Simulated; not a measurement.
# B6K2H6, PBE: a self-consistent calculation at fixed positions

Program: an electronic-structure code (development build), plane waves with its own PAW datasets. The cell is a slab in vacuum. It was generated, and needn't be a real material.

## Input

Lengths are in Å, energies in eV and positions fractional. Keys for the starting density, mixing and convergence are left out.

```yaml
crystal:
  lattice:
    - [6.530115, 0.0, 0.0]
    - [3.3816, -5.409033, 0.0]
    - [0.0, 0.0, 14.706015]
  atoms:
    - { symbol: B, position: [0.082392, 0.377271, 0.209901] }
    - { symbol: B, position: [0.253468, 0.287125, 0.120729] }
    - { symbol: B, position: [0.263428, 0.001371, 0.120203] }
    - { symbol: B, position: [0.083142, 0.100919, 0.20957] }
    - { symbol: B, position: [0.351575, 0.098241, 0.209417] }
    - { symbol: B, position: [0.983719, 0.275534, 0.121201] }
    - { symbol: K, position: [0.502787, 0.531752, 0.242985] }
    - { symbol: K, position: [0.836467, 0.842881, 0.081681] }
    - { symbol: H, position: [0.992647, 0.545293, 0.2491] }
    - { symbol: H, position: [0.342887, 0.350748, 0.084248] }
    - { symbol: H, position: [0.336139, 0.839662, 0.08139] }
    - { symbol: H, position: [0.998301, 0.038113, 0.244969] }
    - { symbol: H, position: [0.515909, 0.030953, 0.249909] }
    - { symbol: H, position: [0.820121, 0.34667, 0.080216] }
kpoints:
  mp_grid: { grid: [3, 4, 1], shift: [0.5, 0.5, 0.0] }
magnetization:
  spin_polarized: false
scf:
  occupations: { method: fermi_dirac }
  lower_state_search: "off"
hamiltonian:
  pseudopotentials: { kind: paw }
  xc: pbe
basis:
  ecutwfc: 420
```

## Result

- Free energy: -4107.2029 eV per cell, -293.3716 eV per atom (its zero depends on the PAW datasets)
- Energy extrapolated to zero smearing: -4107.2029 eV per cell
- Valence electrons: 42
- k-points at the start of the run: 6
- Spin: not polarised

Electrons near each atom are the smooth valence density's integral over a sphere (radii in Å: B 1.15, K 1.40, H 0.66). The spheres may overlap, only waves up to 11 Å⁻¹ are summed, and the values aren't ionic charges.

| Atom | Electrons |
|---|---|
| B 1 | 3.85 |
| B 2 | 3.89 |
| B 3 | 3.85 |
| B 4 | 4.02 |
| B 5 | 3.84 |
| B 6 | 3.79 |
| K 7 | 7.80 |
| K 8 | 7.79 |
| H 9 | 0.88 |
| H 10 | 0.94 |
| H 11 | 0.91 |
| H 12 | 0.97 |
| H 13 | 0.87 |
| H 14 | 0.87 |

Long-wave Fourier components of the smooth valence density, as its integral over the cell times exp(-iG·r), in electrons:

| h k l | d, Å | Re | Im |
|---|---|---|---|
| 0 0 1 | 14.706 | 19.2 | -32.0 |
| 0 0 2 | 7.353 | -11.8 | -22.0 |
| 1 1 0 | 5.644 | -3.01 | -3.62 |
| 1 0 0 | 5.537 | 1.93 | -3.52 |
| 0 1 0 | 5.409 | 1.01 | -2.95 |
| 1 1 1 | 5.269 | -9.45 | 1.46 |
| 1 1 -1 | 5.269 | 0.14 | 0.14 |
| 1 0 1 | 5.182 | 0.11 | 0.63 |
| 1 0 -1 | 5.182 | 8.94 | -0.25 |
| 0 1 1 | 5.077 | 0.35 | 1.18 |
| 0 1 -1 | 5.077 | 7.81 | -1.23 |
| 0 0 3 | 4.902 | -9.99 | -0.32 |
| 1 1 2 | 4.477 | -4.96 | 11.7 |
| 1 1 -2 | 4.477 | -3.02 | 1.03 |

This state isn't known to be the ground state.
